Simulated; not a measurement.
# Be2Li2P2, PBE: a self-consistent calculation at fixed positions

Program: an electronic-structure code (development build), plane waves with its own PAW datasets. The cell is a slab in vacuum. It was generated, and needn't be a real material.

## Input

Lengths are in Å, energies in eV and positions fractional. Keys for the starting density, mixing and convergence are left out.

```yaml
crystal:
  lattice:
    - [3.558657, 0.0, 0.0]
    - [-0.357934, -6.826316, 0.0]
    - [0.0, 0.0, 19.49657981]
  atoms:
    - { symbol: Be, position: [0.011502, 0.814669, 0.53800998] }
    - { symbol: Be, position: [0.512176, 0.947528, 0.46344113] }
    - { symbol: Li, position: [0.016324, 0.416639, 0.5640261] }
    - { symbol: Li, position: [0.571585, 0.340409, 0.4359739] }
    - { symbol: P, position: [0.967546, 0.113819, 0.49044313] }
    - { symbol: P, position: [0.524833, 0.650951, 0.51153932] }
kpoints:
  mp_grid: { grid: [5, 3, 1], shift: [0.0, 0.0, 0.0] }
magnetization:
  spin_polarized: false
scf:
  occupations: { method: fermi_dirac, width: 0.0402 }
  lower_state_search: "off"
hamiltonian:
  pseudopotentials: { kind: paw }
  xc: pbe
efield:
  axis: 3
  dipole_correction: true
basis:
  ecutwfc: 420
```

## Result

- Free energy: -2107.2043 eV per cell, -351.2007 eV per atom (its zero depends on the PAW datasets)
- Energy extrapolated to zero smearing: -2107.2043 eV per cell
- Valence electrons: 20
- k-points at the start of the run: 8
- Spin: not polarised

Electrons near each atom are the smooth valence density's integral over a sphere (radii in Å: Be 1.31, Li 1.40, P 1.39). The spheres may overlap, only waves up to 11 Å⁻¹ are summed, and the values aren't ionic charges.

| Atom | Electrons |
|---|---|
| Be 1 | 1.98 |
| Be 2 | 2.02 |
| Li 3 | 2.61 |
| Li 4 | 2.62 |
| P 5 | 4.67 |
| P 6 | 4.65 |

Long-wave Fourier components of the smooth valence density, as its integral over the cell times exp(-iG·r), in electrons:

| h k l | d, Å | Re | Im |
|---|---|---|---|
| 0 0 1 | 19.497 | -19.0 | 0.08 |
| 0 0 2 | 9.748 | 16.4 | -0.14 |
| 0 1 0 | 6.826 | -0.72 | -0.79 |
| 0 0 3 | 6.499 | -12.6 | 0.18 |
| 0 1 1 | 6.443 | -0.42 | -0.24 |
| 0 1 -1 | 6.443 | 1.54 | 1.53 |
| 0 1 2 | 5.592 | 1.65 | 1.38 |
| 0 1 -2 | 5.592 | -1.88 | -1.82 |
| 0 0 4 | 4.874 | 8.44 | -0.20 |
| 0 1 3 | 4.707 | -2.77 | -2.42 |
| 0 1 -3 | 4.707 | 1.71 | 1.64 |
| 0 1 4 | 3.967 | 3.62 | 3.23 |
| 0 1 -4 | 3.967 | -1.10 | -1.06 |
| 0 0 5 | 3.899 | -4.58 | 0.18 |

This state isn't known to be the ground state.
